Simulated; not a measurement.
# ThTi2O6, PBE: a self-consistent calculation at fixed positions

Program: an electronic-structure code (development build), plane waves with its own PAW datasets. The cell matches entry 9006639 of the Crystallography Open Database, at 1.041 times its volume per atom.

## Input

Lengths are in Å, energies in eV and positions fractional. Keys for the starting density, mixing and convergence are left out.

```yaml
crystal:
  lattice:
    - [0.0, 3.874032, 0.0]
    - [4.972762, -1.937016, 0.0]
    - [-1.537827, 1.937016, -6.24295]
  atoms:
    - { symbol: Th, position: [0.0, 0.0, 0.0] }
    - { symbol: Ti, position: [0.8236, 0.2524, 0.6052] }
    - { symbol: Ti, position: [0.1764, 0.7476, 0.3948] }
    - { symbol: O, position: [0.98, 0.645, 0.685] }
    - { symbol: O, position: [0.02, 0.355, 0.315] }
    - { symbol: O, position: [0.66, 0.205, 0.885] }
    - { symbol: O, position: [0.34, 0.795, 0.115] }
    - { symbol: O, position: [0.283, 0.156, 0.59] }
    - { symbol: O, position: [0.717, 0.844, 0.41] }
kpoints:
  mp_grid: { grid: [5, 4, 3], shift: [0.5, 0.5, 0.0] }
magnetization:
  spin_polarized: false
scf:
  occupations: { method: fermi_dirac }
  lower_state_search: "off"
hamiltonian:
  pseudopotentials: { kind: paw }
  xc: pbe
basis:
  ecutwfc: 420
```

## Result

- Free energy: -21652.6957 eV per cell, -2405.8551 eV per atom (its zero depends on the PAW datasets)
- Energy extrapolated to zero smearing: -21652.6957 eV per cell
- Valence electrons: 72
- k-points at the start of the run: 30
- Spin: not polarised

Electrons near each atom are the smooth valence density's integral over a sphere (radii in Å: Th 1.40, Ti 1.40, O 0.95). The spheres may overlap, only waves up to 11 Å⁻¹ are summed, and the values aren't ionic charges.

| Atom | Electrons |
|---|---|
| Th 1 | 8.56 |
| Ti 2 | 11.85 |
| Ti 3 | 11.85 |
| O 4 | 5.74 |
| O 5 | 5.74 |
| O 6 | 5.74 |
| O 7 | 5.74 |
| O 8 | 5.72 |
| O 9 | 5.72 |

Long-wave Fourier components of the smooth valence density, as its integral over the cell times exp(-iG·r), in electrons:

| h k l | d, Å | Re | Im |
|---|---|---|---|
| 0 0 1 | 6.243 | -13.0 | 0.00 |
| 0 1 0 | 4.828 | 9.44 | 0.00 |
| 0 1 -1 | 4.357 | -8.08 | 0.00 |
| 1 0 0 | 3.540 | 14.7 | 0.00 |
| 1 -1 1 | 3.540 | 14.7 | 0.00 |
| 0 1 1 | 3.442 | 18.1 | 0.00 |
| 1 0 1 | 3.376 | -16.7 | 0.00 |
| 1 -1 0 | 3.376 | -16.7 | 0.00 |
| 0 0 2 | 3.122 | 6.49 | 0.00 |
| 0 1 -2 | 2.965 | 16.6 | 0.00 |
| 1 0 -1 | 2.849 | 2.08 | 0.00 |
| 1 -1 2 | 2.849 | 2.08 | 0.00 |
| 1 0 2 | 2.608 | -4.87 | 0.00 |
| 1 -1 -1 | 2.608 | -4.87 | 0.00 |

This state isn't known to be the ground state.
